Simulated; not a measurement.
# GaIn2As2, PBE: a self-consistent calculation at fixed positions

Program: an electronic-structure code (development build), plane waves with its own PAW datasets. The cell is a known structure type with other elements put in, at an estimated volume. It was generated, and needn't be a real material.

## Input

Lengths are in Å, energies in eV and positions fractional. Keys for the starting density, mixing and convergence are left out.

```yaml
crystal:
  lattice:
    - [1.999445, 3.463141, 0.0]
    - [-1.999445, 3.463141, 0.0]
    - [0.0, -2.30876, 8.35244]
  atoms:
    - { symbol: Ga, position: [0.5, 0.5, 0.5] }
    - { symbol: In, position: [0.70939, 0.70939, 0.12817] }
    - { symbol: In, position: [0.29061, 0.29061, 0.87183] }
    - { symbol: As, position: [0.09377, 0.09377, 0.28131] }
    - { symbol: As, position: [0.90623, 0.90623, 0.71869] }
kpoints:
  mp_grid: { grid: [5, 5, 2], shift: [0.0, 0.0, 0.5] }
magnetization:
  spin_polarized: false
scf:
  occupations: { method: gaussian, width: 0.0209 }
  lower_state_search: "off"
hamiltonian:
  pseudopotentials: { kind: paw }
  xc: pbe
basis:
  ecutwfc: 420
```

## Result

- Free energy: -24690.5588 eV per cell, -4938.1118 eV per atom (its zero depends on the PAW datasets)
- Energy extrapolated to zero smearing: -24690.5584 eV per cell
- Valence electrons: 69
- k-points at the start of the run: 15
- Spin: not polarised

Electrons near each atom are the smooth valence density's integral over a sphere (radii in Å: Ga 1.40, In 1.40, As 1.40). The spheres may overlap, only waves up to 11 Å⁻¹ are summed, and the values aren't ionic charges.

| Atom | Electrons |
|---|---|
| Ga 1 | 11.61 |
| In 2 | 11.53 |
| In 3 | 11.53 |
| As 4 | 14.08 |
| As 5 | 14.08 |

Long-wave Fourier components of the smooth valence density, as its integral over the cell times exp(-iG·r), in electrons:

| h k l | d, Å | Re | Im |
|---|---|---|---|
| 0 0 1 | 8.352 | -1.22 | 0.00 |
| 0 0 2 | 4.176 | -12.4 | 0.00 |
| 0 1 0 | 3.430 | 4.29 | 0.00 |
| 1 0 0 | 3.430 | 4.29 | 0.00 |
| 1 1 -1 | 3.430 | 4.29 | 0.00 |
| 1 0 -1 | 3.338 | 3.44 | 0.00 |
| 0 1 -1 | 3.338 | 3.44 | 0.00 |
| 1 1 0 | 3.338 | 3.41 | 0.00 |
| 0 1 1 | 3.031 | 2.68 | 0.00 |
| 1 0 1 | 3.031 | 2.68 | 0.00 |
| 1 1 -2 | 3.031 | 2.71 | 0.00 |
| 1 0 -2 | 2.849 | -41.6 | 0.00 |
| 0 1 -2 | 2.849 | -41.6 | 0.00 |
| 1 1 1 | 2.849 | -41.5 | 0.00 |

This state isn't known to be the ground state.
